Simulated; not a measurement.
# Rh5Dy, r2SCAN +U: a self-consistent calculation at fixed positions

Program: an electronic-structure code (development build), plane waves with its own PAW datasets. The cell is strained, with displaced atoms. It was generated, and needn't be a real material.

## Input

Lengths are in Å, energies in eV and positions fractional. Keys for the starting density, mixing and convergence are left out.

```yaml
crystal:
  lattice:
    - [2.66298, 4.587715, 0.045619]
    - [-2.577682, 4.538468, -0.023896]
    - [0.058028, 0.010469, 4.364514]
  atoms:
    - { symbol: Rh, position: [0.308168, 0.382225, 0.96943] }
    - { symbol: Rh, position: [0.651005, 0.686434, 0.035483] }
    - { symbol: Dy, position: [0.971751, 0.026062, 0.013026] }
    - { symbol: Rh, position: [0.474998, 0.51137, 0.470976] }
    - { symbol: Rh, position: [0.519892, 0.965076, 0.474194] }
    - { symbol: Rh, position: [0.998556, 0.506083, 0.48913] }
kpoints:
  mp_grid: { grid: [4, 4, 4], shift: [0.0, 0.0, 0.5] }
magnetization:
  spin_polarized: true
scf:
  occupations: { method: cold, width: 0.0495 }
hamiltonian:
  pseudopotentials: { kind: paw }
  xc: r2scan
  hubbard:
    projectors: all-electron-ortho-atomic
    sites: [{ species: Dy, l: f, u_eff: 3.77 }]
basis:
  ecutwfc: 500
```

## Result

- Free energy: -42695.0260 eV per cell, -7115.8377 eV per atom (its zero depends on the PAW datasets)
- Energy extrapolated to zero smearing: -42695.0259 eV per cell
- Valence electrons: 105
- k-points at the start of the run: 32
- Spin: collinear
- Total spin moment of the cell: about 4.5 μB

Electrons near each atom are the smooth valence density's integral over a sphere (radii in Å: Rh 1.40, Dy 1.40). The spheres may overlap, only waves up to 11 Å⁻¹ are summed, and the values aren't ionic charges. The spin moments are the program's own, from other spheres that don't overlap.

| Atom | Electrons | Spin moment, μB |
|---|---|---|
| Rh 1 | 16.37 | -0.19 |
| Rh 2 | 16.55 | -0.17 |
| Dy 3 | 17.61 | 5.05 |
| Rh 4 | 16.47 | -0.10 |
| Rh 5 | 16.52 | -0.11 |
| Rh 6 | 16.43 | -0.07 |

Eigenvalues of the Hubbard occupation matrices (spin up; spin down):

- Dy 3 4f: 1.00 1.00 1.00 1.00 1.00 1.00 1.00; 0.00 0.01 0.01 0.01 0.02 1.00 1.00

Long-wave Fourier components of the smooth valence density, as its integral over the cell times exp(-iG·r), in electrons:

| h k l | d, Å | Re | Im |
|---|---|---|---|
| 1 0 0 | 4.580 | -10.9 | 0.80 |
| 1 1 0 | 4.562 | -10.2 | 1.59 |
| 0 1 0 | 4.507 | -14.0 | 5.29 |
| 0 0 1 | 4.363 | 1.83 | -7.23 |
| 1 0 1 | 3.200 | 17.3 | 3.80 |
| 0 1 -1 | 3.168 | 7.53 | -2.44 |
| 1 1 1 | 3.160 | 10.2 | 0.88 |
| 1 1 -1 | 3.147 | 18.3 | 0.91 |
| 1 0 -1 | 3.120 | 8.77 | -1.54 |
| 0 1 1 | 3.103 | 15.5 | -3.66 |
| 2 1 0 | 2.652 | 20.7 | 0.52 |
| 1 -1 0 | 2.619 | 18.8 | 14.9 |
| 1 2 0 | 2.609 | 19.6 | -10.9 |
| 2 0 0 | 2.290 | 24.2 | 1.79 |

This state isn't known to be the ground state. An open f shell has many self-consistent states, and a run often ends in a higher one.
